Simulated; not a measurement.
# Ti2Sb2, PBE with spin-orbit coupling: a self-consistent calculation at fixed positions

Program: an electronic-structure code (development build), plane waves with its own PAW datasets. The cell is a known structure type with other elements put in, at an estimated volume. It was generated, and needn't be a real material.

## Input

Lengths are in Å, energies in eV and positions fractional. Keys for the starting density, mixing and convergence are left out.

```yaml
crystal:
  lattice:
    - [2.021198, 3.500817, 0.0]
    - [-2.021198, 3.500817, 0.0]
    - [0.0, 0.0, 5.273582]
  atoms:
    - { symbol: Ti, position: [0.0, 0.0, 0.0], spin: 1, spin_axis: [0.0, 0.0, 1.0] }
    - { symbol: Ti, position: [0.0, 0.0, 0.5], spin: -1, spin_axis: [0.0, 0.0, 1.0] }
    - { symbol: Sb, position: [0.33333, 0.33334, 0.25] }
    - { symbol: Sb, position: [0.66666, 0.66667, 0.75] }
kpoints:
  mp_grid: { grid: [5, 5, 4], shift: [0.0, 0.0, 0.0] }
magnetization:
  noncollinear: true
  spin_orbit: true
scf:
  occupations: { method: gaussian, width: 0.0246 }
hamiltonian:
  pseudopotentials: { kind: paw_fr }
  xc: pbe
basis:
  ecutwfc: 420
```

## Result

- Free energy: -17973.7437 eV per cell, -4493.4359 eV per atom (its zero depends on the PAW datasets)
- Energy extrapolated to zero smearing: -17973.7437 eV per cell
- Valence electrons: 54
- k-points at the start of the run: 15
- Spin: spinor wavefunctions, with every site's spin moment under 0.01 μB

Electrons near each atom are the smooth valence density's integral over a sphere (radii in Å: Ti 1.40, Sb 1.40). The spheres may overlap, only waves up to 11 Å⁻¹ are summed, and the values aren't ionic charges.

| Atom | Electrons |
|---|---|
| Ti 1 | 11.31 |
| Ti 2 | 11.31 |
| Sb 3 | 13.52 |
| Sb 4 | 13.52 |

Long-wave Fourier components of the smooth valence density, as its integral over the cell times exp(-iG·r), in electrons:

| h k l | d, Å | Re | Im |
|---|---|---|---|
| 1 1 0 | 3.501 | 6.44 | 0.00 |
| 0 1 0 | 3.501 | 6.44 | 0.00 |
| 1 0 0 | 3.501 | 6.44 | 0.00 |
| 1 1 1 | 2.917 | 15.1 | 0.00 |
| 1 1 -1 | 2.917 | -15.1 | 0.00 |
| 0 1 1 | 2.917 | -15.1 | 0.00 |
| 0 1 -1 | 2.917 | 15.1 | 0.00 |
| 1 0 1 | 2.917 | -15.1 | 0.00 |
| 1 0 -1 | 2.917 | 15.1 | 0.00 |
| 0 0 2 | 2.637 | -3.13 | 0.00 |
| 0 1 2 | 2.106 | 16.3 | 0.00 |
| 0 1 -2 | 2.106 | 16.3 | 0.00 |
| 1 0 2 | 2.106 | 16.3 | 0.00 |
| 1 0 -2 | 2.106 | 16.3 | 0.00 |

This state isn't known to be the ground state.
